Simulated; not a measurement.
# Sn4Zn4Ba2, a composed functional: a self-consistent calculation at fixed positions

Program: an electronic-structure code (development build), plane waves with its own PAW datasets. The cell matches entry 7222661 of the Crystallography Open Database, at 0.995 times its volume per atom.

## Input

Lengths are in Å, energies in eV and positions fractional. Keys for the starting density, mixing and convergence are left out.

```yaml
crystal:
  lattice:
    - [4.68279, 0.0, 0.0]
    - [0.0, 4.68279, 0.0]
    - [0.0, 0.0, 11.312582]
  atoms:
    - { symbol: Sn, position: [0.0, 0.5, 0.866] }
    - { symbol: Sn, position: [0.5, 0.0, 0.134] }
    - { symbol: Zn, position: [0.0, 0.5, 0.614] }
    - { symbol: Zn, position: [0.5, 0.0, 0.386] }
    - { symbol: Ba, position: [0.0, 0.5, 0.248] }
    - { symbol: Ba, position: [0.5, 0.0, 0.752] }
    - { symbol: Sn, position: [0.0, 0.0, 0.5] }
    - { symbol: Sn, position: [0.5, 0.5, 0.5] }
    - { symbol: Zn, position: [0.0, 0.0, 0.0] }
    - { symbol: Zn, position: [0.5, 0.5, 0.0] }
kpoints:
  mp_grid: { grid: [4, 4, 2], shift: [0.5, 0.5, 0.0] }
magnetization:
  spin_polarized: false
scf:
  occupations: { method: fermi_dirac }
  lower_state_search: "off"
hamiltonian:
  pseudopotentials: { kind: paw }
  xc: { exchange: r2scan, correlation: pbe }
basis:
  ecutwfc: 500
```

## Result

- Free energy: -49385.2146 eV per cell, -4938.5215 eV per atom (its zero depends on the PAW datasets)
- Energy extrapolated to zero smearing: -49385.1511 eV per cell
- Valence electrons: 124
- k-points at the start of the run: 6
- Spin: not polarised

Electrons near each atom are the smooth valence density's integral over a sphere (radii in Å: Sn 1.40, Zn 1.40, Ba 1.40). The spheres may overlap, only waves up to 11 Å⁻¹ are summed, and the values aren't ionic charges.

| Atom | Electrons |
|---|---|
| Sn 1 | 12.33 |
| Sn 2 | 12.33 |
| Zn 3 | 11.38 |
| Zn 4 | 11.38 |
| Ba 5 | 7.42 |
| Ba 6 | 7.42 |
| Sn 7 | 12.39 |
| Sn 8 | 12.39 |
| Zn 9 | 11.14 |
| Zn 10 | 11.14 |

Long-wave Fourier components of the smooth valence density, as its integral over the cell times exp(-iG·r), in electrons:

| h k l | d, Å | Re | Im |
|---|---|---|---|
| 0 0 1 | 11.313 | -2.93 | 0.00 |
| 0 0 2 | 5.656 | 30.9 | 0.00 |
| 0 1 1 | 4.327 | 0.00 | -17.6 |
| 0 1 -1 | 4.327 | 0.00 | 17.6 |
| 1 0 1 | 4.327 | 0.00 | 17.6 |
| 1 0 -1 | 4.327 | 0.00 | -17.6 |
| 0 0 3 | 3.771 | -6.44 | 0.00 |
| 0 1 2 | 3.607 | 0.00 | -0.21 |
| 0 1 -2 | 3.607 | 0.00 | 0.21 |
| 1 0 2 | 3.607 | 0.00 | 0.21 |
| 1 0 -2 | 3.607 | 0.00 | -0.21 |
| 1 1 0 | 3.311 | -7.81 | 0.00 |
| 1 -1 0 | 3.311 | -7.81 | 0.00 |
| 1 1 1 | 3.178 | 1.86 | 0.00 |

This state isn't known to be the ground state.
